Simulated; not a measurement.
# Cr2K2F6, PBE with on-site exact exchange: a self-consistent calculation at fixed positions

Program: an electronic-structure code (development build), plane waves with its own PAW datasets. The cell is a known structure type with other elements put in, at an estimated volume. It was generated, and needn't be a real material.

## Input

Lengths are in Å, energies in eV and positions fractional. Keys for the starting density, mixing and convergence are left out.

```yaml
crystal:
  lattice:
    - [3.05666251, 5.29428942, 0.0]
    - [-3.05666251, 5.29428942, 0.0]
    - [0.0, 0.0, 5.12221299]
  atoms:
    - { symbol: Cr, position: [0.0, 0.0, 0.0], spin: 3.0 }
    - { symbol: Cr, position: [0.0, 0.0, 0.5], spin: 3.0 }
    - { symbol: K, position: [0.3333, 0.3334, 0.75] }
    - { symbol: K, position: [0.6666, 0.6667, 0.25] }
    - { symbol: F, position: [0.8569, 0.8569, 0.25] }
    - { symbol: F, position: [0.1431, 0.7138, 0.75] }
    - { symbol: F, position: [0.2862, 0.8569, 0.25] }
    - { symbol: F, position: [0.1431, 0.1431, 0.75] }
    - { symbol: F, position: [0.8569, 0.2862, 0.25] }
    - { symbol: F, position: [0.7138, 0.1431, 0.75] }
kpoints:
  mp_grid: { grid: [4, 4, 4], shift: [0.0, 0.0, 0.5] }
magnetization:
  spin_polarized: true
scf:
  occupations: { method: gaussian, width: 0.0463 }
hamiltonian:
  pseudopotentials: { kind: paw }
  xc: pbe
  hubbard:
    projectors: all-electron-ortho-atomic
    sites: [{ species: Cr, l: d, exx: { coeff: 0.23 } }]
total_charge: -1
basis:
  ecutwfc: 420
```

## Result

- Free energy: -14665.8595 eV per cell, -1466.5860 eV per atom (its zero depends on the PAW datasets)
- Energy extrapolated to zero smearing: -14665.8585 eV per cell
- Valence electrons: 89
- k-points at the start of the run: 32 (the crystal's symmetry wasn't imposed)
- Spin: collinear
- Total spin moment of the cell: about 0.0 μB

Electrons near each atom are the smooth valence density's integral over a sphere (radii in Å: Cr 1.40, K 1.40, F 0.96). The spheres may overlap, only waves up to 11 Å⁻¹ are summed, and the values aren't ionic charges. The spin moments are the program's own, from other spheres that don't overlap.

| Atom | Electrons | Spin moment, μB |
|---|---|---|
| Cr 1 | 14.06 | 3.05 |
| Cr 2 | 14.06 | -3.05 |
| K 3 | 8.52 | 0.00 |
| K 4 | 8.52 | 0.00 |
| F 5 | 6.84 | 0.00 |
| F 6 | 6.84 | -0.03 |
| F 7 | 6.84 | 0.03 |
| F 8 | 6.84 | 0.00 |
| F 9 | 6.84 | -0.03 |
| F 10 | 6.84 | 0.03 |

Long-wave Fourier components of the smooth valence density, as its integral over the cell times exp(-iG·r), in electrons:

| h k l | d, Å | Re | Im |
|---|---|---|---|
| 0 1 0 | 5.294 | 30.0 | 0.00 |
| 1 0 0 | 5.294 | 29.9 | 0.00 |
| 1 1 0 | 5.294 | 30.0 | 0.00 |
| 0 1 1 | 3.681 | 17.5 | 0.00 |
| 0 1 -1 | 3.681 | -17.5 | 0.00 |
| 1 0 1 | 3.681 | 17.5 | 0.00 |
| 1 0 -1 | 3.681 | -17.5 | 0.00 |
| 1 1 1 | 3.681 | -17.5 | 0.00 |
| 1 1 -1 | 3.681 | 17.5 | 0.00 |
| 1 -1 0 | 3.057 | 20.4 | 0.01 |
| 1 2 0 | 3.057 | 20.4 | 0.00 |
| 2 1 0 | 3.057 | 20.4 | 0.00 |
| 0 2 0 | 2.647 | -1.03 | 0.00 |
| 2 0 0 | 2.647 | -1.03 | 0.00 |

This state isn't known to be the ground state.
